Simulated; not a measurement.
# SbNaF6, a composed functional: a self-consistent calculation at fixed positions

Program: an electronic-structure code (development build), plane waves with its own PAW datasets. The cell is strained, with displaced atoms. It was generated, and needn't be a real material.

## Input

Lengths are in Å, energies in eV and positions fractional. Keys for the starting density, mixing and convergence are left out.

```yaml
crystal:
  lattice:
    - [0.03575, 4.026419, 3.956609]
    - [3.954175, -0.009714, 4.002072]
    - [4.031026, 4.148734, -0.086565]
  atoms:
    - { symbol: Sb, position: [0.012967, 0.01281, 0.997588] }
    - { symbol: Na, position: [0.479757, 0.495605, 0.537169] }
    - { symbol: F, position: [0.795067, 0.237079, 0.196055] }
    - { symbol: F, position: [0.20739, 0.771987, 0.234908] }
    - { symbol: F, position: [0.240925, 0.743582, 0.753026] }
    - { symbol: F, position: [0.796597, 0.215877, 0.743946] }
    - { symbol: F, position: [0.210816, 0.268859, 0.760217] }
    - { symbol: F, position: [0.762368, 0.797593, 0.228675] }
kpoints:
  mp_grid: { grid: [2, 2, 2], shift: [0, 0, 0] }
magnetization:
  spin_polarized: false
scf:
  occupations: { method: fermi_dirac }
hamiltonian:
  pseudopotentials: { kind: paw }
  xc:
    exchange: pbe
    correlation: pbe
    exx: { coeff: 0.172, omega: 0.128 }
basis:
  ecutwfc: 420
```

## Result

The hybrid ran on the mesh above. Its free energy and density were then corrected to a 4×4×4 mesh, by adding the change that a PBE run showed between the two meshes.

- Free energy: -12824.7167 eV per cell, -1603.0896 eV per atom (its zero depends on the PAW datasets)
- Valence electrons: 66
- k-points at the start of the run: 8
- Spin: not polarised

Electrons near each atom are the smooth valence density's integral over a sphere (radii in Å: Sb 1.40, Na 1.40, F 0.96). The spheres may overlap, only waves up to 11 Å⁻¹ are summed, and the values aren't ionic charges.

| Atom | Electrons |
|---|---|
| Sb 1 | 15.10 |
| Na 2 | 8.94 |
| F 3 | 6.94 |
| F 4 | 6.84 |
| F 5 | 6.76 |
| F 6 | 6.77 |
| F 7 | 6.82 |
| F 8 | 6.79 |

Long-wave Fourier components of the smooth valence density, as its integral over the cell times exp(-iG·r), in electrons:

| h k l | d, Å | Re | Im |
|---|---|---|---|
| 0 0 1 | 4.761 | 7.67 | 2.45 |
| 0 1 0 | 4.642 | 7.11 | -1.19 |
| 1 1 1 | 4.629 | 7.40 | -0.83 |
| 1 0 0 | 4.575 | 11.3 | -1.94 |
| 1 0 1 | 4.090 | 30.7 | -0.04 |
| 1 1 0 | 4.021 | 30.1 | 0.66 |
| 0 1 1 | 3.973 | 29.9 | -5.69 |
| 0 1 -1 | 2.915 | 4.46 | 2.74 |
| 1 1 2 | 2.890 | 4.60 | -8.23 |
| 1 0 -1 | 2.840 | 4.69 | 2.92 |
| 2 1 1 | 2.822 | 5.29 | -2.34 |
| 1 2 1 | 2.813 | 4.67 | 0.41 |
| 1 -1 0 | 2.811 | 5.07 | 6.00 |
| 1 0 2 | 2.500 | 0.61 | 1.71 |

This state isn't known to be the ground state.
